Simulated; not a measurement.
# Sr2NBr, a composed functional: a self-consistent calculation at fixed positions

Program: an electronic-structure code (development build), plane waves with its own PAW datasets. The cell is a slab in vacuum. It was generated, and needn't be a real material.

## Input

Lengths are in Å, energies in eV and positions fractional. Keys for the starting density, mixing and convergence are left out.

```yaml
crystal:
  lattice:
    - [3.858399, 0.0, 0.0]
    - [1.861223, -7.308123, 0.0]
    - [0.0, 0.0, 19.55044496]
  atoms:
    - { symbol: Sr, position: [0.398659, 0.329374, 0.4737091] }
    - { symbol: Sr, position: [0.187058, 0.724868, 0.56522729] }
    - { symbol: "N", position: [0.783659, 0.541385, 0.52030216] }
    - { symbol: Br, position: [0.051709, 0.004995, 0.43477271] }
kpoints:
  mp_grid: { grid: [5, 3, 1], shift: [0.0, 0.5, 0.0] }
magnetization:
  spin_polarized: false
scf:
  occupations: { method: fermi_dirac }
  lower_state_search: "off"
hamiltonian:
  pseudopotentials: { kind: paw }
  xc: { exchange: slater, correlation: pbe }
efield:
  axis: 3
  dipole_correction: true
basis:
  ecutwfc: 420
```

## Result

- Free energy: -9825.7365 eV per cell, -2456.4341 eV per atom (its zero depends on the PAW datasets)
- Energy extrapolated to zero smearing: -9825.7244 eV per cell
- Valence electrons: 32
- k-points at the start of the run: 8
- Spin: not polarised

Electrons near each atom are the smooth valence density's integral over a sphere (radii in Å: Sr 1.40, N 1.02, Br 1.40). The spheres may overlap, only waves up to 11 Å⁻¹ are summed, and the values aren't ionic charges.

| Atom | Electrons |
|---|---|
| Sr 1 | 8.03 |
| Sr 2 | 8.10 |
| N 3 | 4.51 |
| Br 4 | 6.02 |

Long-wave Fourier components of the smooth valence density, as its integral over the cell times exp(-iG·r), in electrons:

| h k l | d, Å | Re | Im |
|---|---|---|---|
| 0 0 1 | 19.550 | -29.9 | 0.12 |
| 0 0 2 | 9.775 | 24.2 | -0.15 |
| 0 1 0 | 7.308 | -4.04 | 2.03 |
| 0 1 1 | 6.846 | -0.15 | -4.52 |
| 0 1 -1 | 6.846 | 8.81 | 1.59 |
| 0 0 3 | 6.517 | -16.6 | 0.09 |
| 0 1 2 | 5.853 | 2.98 | 5.23 |
| 0 1 -2 | 5.853 | -13.1 | -5.30 |
| 0 0 4 | 4.888 | 8.96 | 0.06 |
| 0 1 3 | 4.864 | -4.19 | -4.17 |
| 0 1 -3 | 4.864 | 15.8 | 8.11 |
| 0 1 4 | 4.063 | 4.06 | 1.94 |
| 0 1 -4 | 4.063 | -16.5 | -9.44 |
| 0 0 5 | 3.910 | -2.84 | -0.34 |

This state isn't known to be the ground state.
